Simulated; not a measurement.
# Ru4Nd4Si4, PBE: a self-consistent calculation at fixed positions

Program: an electronic-structure code (development build), plane waves with its own PAW datasets. The cell is a known structure type with other elements put in, then strained and with its atoms displaced. It was generated, and needn't be a real material.

## Input

Lengths are in Å, energies in eV and positions fractional. Keys for the starting density, mixing and convergence are left out.

```yaml
crystal:
  lattice:
    - [7.156371, 0.185618, -0.008763]
    - [0.114172, 4.177867, 0.001984]
    - [-0.009562, 0.00352, 7.60465]
  atoms:
    - { symbol: Ru, position: [0.189223, 0.228512, 0.031649] }
    - { symbol: Ru, position: [0.316449, 0.780817, 0.564731] }
    - { symbol: Ru, position: [0.642422, 0.22562, 0.448403] }
    - { symbol: Ru, position: [0.82078, 0.774166, 0.949778] }
    - { symbol: Nd, position: [0.030283, 0.297134, 0.679255] }
    - { symbol: Nd, position: [0.475566, 0.743368, 0.149201] }
    - { symbol: Nd, position: [0.524225, 0.264483, 0.825471] }
    - { symbol: Nd, position: [0.960518, 0.74852, 0.300338] }
    - { symbol: Si, position: [0.245143, 0.301325, 0.334377] }
    - { symbol: Si, position: [0.262089, 0.728142, 0.877468] }
    - { symbol: Si, position: [0.780988, 0.233914, 0.132047] }
    - { symbol: Si, position: [0.761308, 0.775222, 0.624757] }
kpoints:
  mp_grid: { grid: [3, 4, 3], shift: [0.0, 0.0, 0.5] }
magnetization:
  spin_polarized: false
scf:
  occupations: { method: fermi_dirac }
  lower_state_search: "off"
hamiltonian:
  pseudopotentials: { kind: paw }
  xc: pbe
basis:
  ecutwfc: 420
```

## Result

- Free energy: -55380.7592 eV per cell, -4615.0633 eV per atom (its zero depends on the PAW datasets)
- Energy extrapolated to zero smearing: -55379.8468 eV per cell
- Valence electrons: 136
- k-points at the start of the run: 19
- Spin: not polarised

Electrons near each atom are the smooth valence density's integral over a sphere (radii in Å: Ru 1.40, Nd 1.40, Si 1.40). The spheres may overlap, only waves up to 11 Å⁻¹ are summed, and the values aren't ionic charges.

| Atom | Electrons |
|---|---|
| Ru 1 | 15.33 |
| Ru 2 | 14.99 |
| Ru 3 | 15.00 |
| Ru 4 | 15.22 |
| Nd 5 | 11.67 |
| Nd 6 | 11.77 |
| Nd 7 | 11.76 |
| Nd 8 | 11.76 |
| Si 9 | 3.50 |
| Si 10 | 3.87 |
| Si 11 | 3.63 |
| Si 12 | 3.54 |

Long-wave Fourier components of the smooth valence density, as its integral over the cell times exp(-iG·r), in electrons:

| h k l | d, Å | Re | Im |
|---|---|---|---|
| 0 0 1 | 7.605 | 5.31 | 2.58 |
| 1 0 0 | 7.149 | -2.94 | -1.72 |
| 1 0 -1 | 5.215 | 1.52 | 0.18 |
| 1 0 1 | 5.202 | 7.82 | -0.64 |
| 0 1 0 | 4.173 | 3.32 | 0.45 |
| 0 0 2 | 3.802 | 16.6 | -2.11 |
| 1 1 0 | 3.691 | -4.56 | 4.18 |
| 0 1 1 | 3.660 | 9.90 | 0.12 |
| 0 1 -1 | 3.657 | -9.84 | 3.25 |
| 2 0 0 | 3.574 | -1.99 | 0.30 |
| 1 -1 0 | 3.523 | 0.62 | -1.81 |
| 1 0 -2 | 3.361 | 15.2 | -1.15 |
| 1 0 2 | 3.353 | -25.2 | -2.34 |
| 1 1 -1 | 3.321 | -27.1 | -1.73 |

This state isn't known to be the ground state.
